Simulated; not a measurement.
# O6Se2Ag6N2, r2SCAN: a self-consistent calculation at fixed positions

Program: an electronic-structure code (development build), plane waves with its own PAW datasets. The cell is a known structure type with other elements put in, at an estimated volume, with no exact symmetry. It was generated, and needn't be a real material.

## Input

Lengths are in Å, energies in eV and positions fractional. Keys for the starting density, mixing and convergence are left out.

```yaml
crystal:
  lattice:
    - [4.25835754, 2.46291332, 3.81128668]
    - [-4.26446259, 2.4618566, 3.81878209]
    - [-0.00396828, -4.92885178, 3.81766452]
  atoms:
    - { symbol: O, position: [0.182173, 0.150364, 0.837106] }
    - { symbol: O, position: [0.850582, 0.209037, 0.130849] }
    - { symbol: O, position: [0.141067, 0.843397, 0.193687] }
    - { symbol: O, position: [0.362642, 0.596122, 0.678097] }
    - { symbol: O, position: [0.634142, 0.688172, 0.347844] }
    - { symbol: O, position: [0.703744, 0.336171, 0.673688] }
    - { symbol: Se, position: [0.018637, 0.99867, 0.024167] }
    - { symbol: Se, position: [0.502079, 0.498393, 0.501835] }
    - { symbol: Ag, position: [0.978861, 0.836451, 0.545591] }
    - { symbol: Ag, position: [0.493656, 0.967877, 0.840466] }
    - { symbol: Ag, position: [0.81061, 0.547034, 0.96538] }
    - { symbol: Ag, position: [0.01703, 0.339112, 0.50412] }
    - { symbol: Ag, position: [0.340757, 0.498438, 0.037643] }
    - { symbol: Ag, position: [0.474595, 0.02275, 0.310528] }
    - { symbol: "N", position: [0.858437, 0.857593, 0.833514] }
    - { symbol: "N", position: [0.346577, 0.344264, 0.330425] }
kpoints:
  mp_grid: { grid: [3, 3, 3], shift: [0.0, 0.0, 0.5] }
magnetization:
  spin_polarized: false
scf:
  occupations: { method: fermi_dirac, width: 0.0706 }
  lower_state_search: "off"
hamiltonian:
  pseudopotentials: { kind: paw }
  xc: r2scan
basis:
  ecutwfc: 500
```

## Result

- Free energy: -60743.9419 eV per cell, -3796.4964 eV per atom (its zero depends on the PAW datasets)
- Energy extrapolated to zero smearing: -60743.9398 eV per cell
- Valence electrons: 192
- k-points at the start of the run: 14
- Spin: not polarised

Electrons near each atom are the smooth valence density's integral over a sphere (radii in Å: O 0.95, Se 1.40, Ag 1.40, N 1.02). The spheres may overlap, only waves up to 11 Å⁻¹ are summed, and the values aren't ionic charges.

| Atom | Electrons |
|---|---|
| O 1 | 5.67 |
| O 2 | 5.65 |
| O 3 | 5.86 |
| O 4 | 6.04 |
| O 5 | 5.73 |
| O 6 | 5.58 |
| Se 7 | 17.14 |
| Se 8 | 17.63 |
| Ag 9 | 18.18 |
| Ag 10 | 17.95 |
| Ag 11 | 18.05 |
| Ag 12 | 17.99 |
| Ag 13 | 18.09 |
| Ag 14 | 18.01 |
| N 15 | 4.93 |
| N 16 | 4.92 |

Long-wave Fourier components of the smooth valence density, as its integral over the cell times exp(-iG·r), in electrons:

| h k l | d, Å | Re | Im |
|---|---|---|---|
| 0 0 1 | 6.212 | 3.02 | 2.39 |
| 0 1 0 | 6.208 | -1.57 | 3.81 |
| 1 0 0 | 6.200 | -2.50 | -2.65 |
| 0 1 1 | 4.528 | 3.39 | 2.27 |
| 1 1 0 | 4.524 | 2.92 | -4.90 |
| 1 0 1 | 4.521 | -7.92 | 6.02 |
| 1 0 -1 | 4.266 | 9.75 | -6.82 |
| 0 1 -1 | 4.265 | 14.6 | 6.87 |
| 1 -1 0 | 4.261 | 15.8 | -3.51 |
| 1 1 1 | 3.816 | 3.75 | -5.65 |
| 1 1 -1 | 3.516 | -2.79 | -2.37 |
| 1 -1 -1 | 3.516 | -1.96 | -4.53 |
| 1 -1 1 | 3.512 | 1.91 | -2.79 |
| 0 0 2 | 3.106 | 37.0 | 8.54 |

This state isn't known to be the ground state.
